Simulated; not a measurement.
# Tl4Y2Se6, r2SCAN: a self-consistent calculation at fixed positions

Program: an electronic-structure code (development build), plane waves with its own PAW datasets. The cell is a known structure type with other elements put in, then strained and with its atoms displaced. It was generated, and needn't be a real material.

## Input

Lengths are in Å, energies in eV and positions fractional. Keys for the starting density, mixing and convergence are left out.

```yaml
crystal:
  lattice:
    - [8.185588, -0.122231, 0.216196]
    - [-0.058138, 4.019234, -0.024594]
    - [-1.104262, -0.045906, 10.668684]
  atoms:
    - { symbol: Tl, position: [0.066792, 0.25032, 0.660874] }
    - { symbol: Tl, position: [0.933909, 0.749131, 0.345001] }
    - { symbol: Tl, position: [0.754757, 0.250413, 0.001464] }
    - { symbol: Tl, position: [0.251603, 0.746366, 0.994009] }
    - { symbol: "Y", position: [0.410462, 0.25774, 0.324707] }
    - { symbol: "Y", position: [0.583196, 0.752911, 0.669184] }
    - { symbol: Se, position: [0.135264, 0.23867, 0.197961] }
    - { symbol: Se, position: [0.861906, 0.74894, 0.801434] }
    - { symbol: Se, position: [0.452849, 0.242174, 0.788617] }
    - { symbol: Se, position: [0.539993, 0.752834, 0.215571] }
    - { symbol: Se, position: [0.694165, 0.254603, 0.517932] }
    - { symbol: Se, position: [0.307448, 0.740847, 0.479303] }
kpoints:
  mp_grid: { grid: [3, 5, 2], shift: [0.0, 0.0, 0.5] }
magnetization:
  spin_polarized: false
scf:
  occupations: { method: fermi_dirac }
  lower_state_search: "off"
hamiltonian:
  pseudopotentials: { kind: paw }
  xc: r2scan
basis:
  ecutwfc: 500
```

## Result

- Free energy: -86434.4312 eV per cell, -7202.8693 eV per atom (its zero depends on the PAW datasets)
- Energy extrapolated to zero smearing: -86434.3382 eV per cell
- Valence electrons: 170
- k-points at the start of the run: 15
- Spin: not polarised

Electrons near each atom are the smooth valence density's integral over a sphere (radii in Å: Tl 1.40, Y 1.40, Se 1.40). The spheres may overlap, only waves up to 11 Å⁻¹ are summed, and the values aren't ionic charges.

| Atom | Electrons |
|---|---|
| Tl 1 | 11.14 |
| Tl 2 | 11.14 |
| Tl 3 | 11.15 |
| Tl 4 | 11.14 |
| Y 5 | 9.10 |
| Y 6 | 9.02 |
| Se 7 | 15.06 |
| Se 8 | 15.05 |
| Se 9 | 15.12 |
| Se 10 | 15.15 |
| Se 11 | 15.07 |
| Se 12 | 15.08 |

Long-wave Fourier components of the smooth valence density, as its integral over the cell times exp(-iG·r), in electrons:

| h k l | d, Å | Re | Im |
|---|---|---|---|
| 0 0 1 | 10.694 | -12.3 | 0.06 |
| 1 0 0 | 8.162 | -14.8 | -0.81 |
| 1 0 -1 | 6.743 | 23.2 | -0.79 |
| 1 0 1 | 6.260 | -10.5 | -0.08 |
| 0 0 2 | 5.347 | -17.3 | 1.58 |
| 1 0 -2 | 4.639 | 3.34 | 1.36 |
| 1 0 2 | 4.323 | -2.24 | 0.85 |
| 2 0 0 | 4.081 | -0.72 | 2.04 |
| 0 1 0 | 4.018 | 0.07 | 0.02 |
| 2 0 -1 | 3.914 | 9.33 | 1.48 |
| 0 1 -1 | 3.775 | -4.53 | -0.73 |
| 0 1 1 | 3.747 | 7.36 | -0.86 |
| 2 0 1 | 3.719 | -16.7 | -0.01 |
| 1 -1 0 | 3.649 | -0.86 | 0.73 |

This state isn't known to be the ground state.
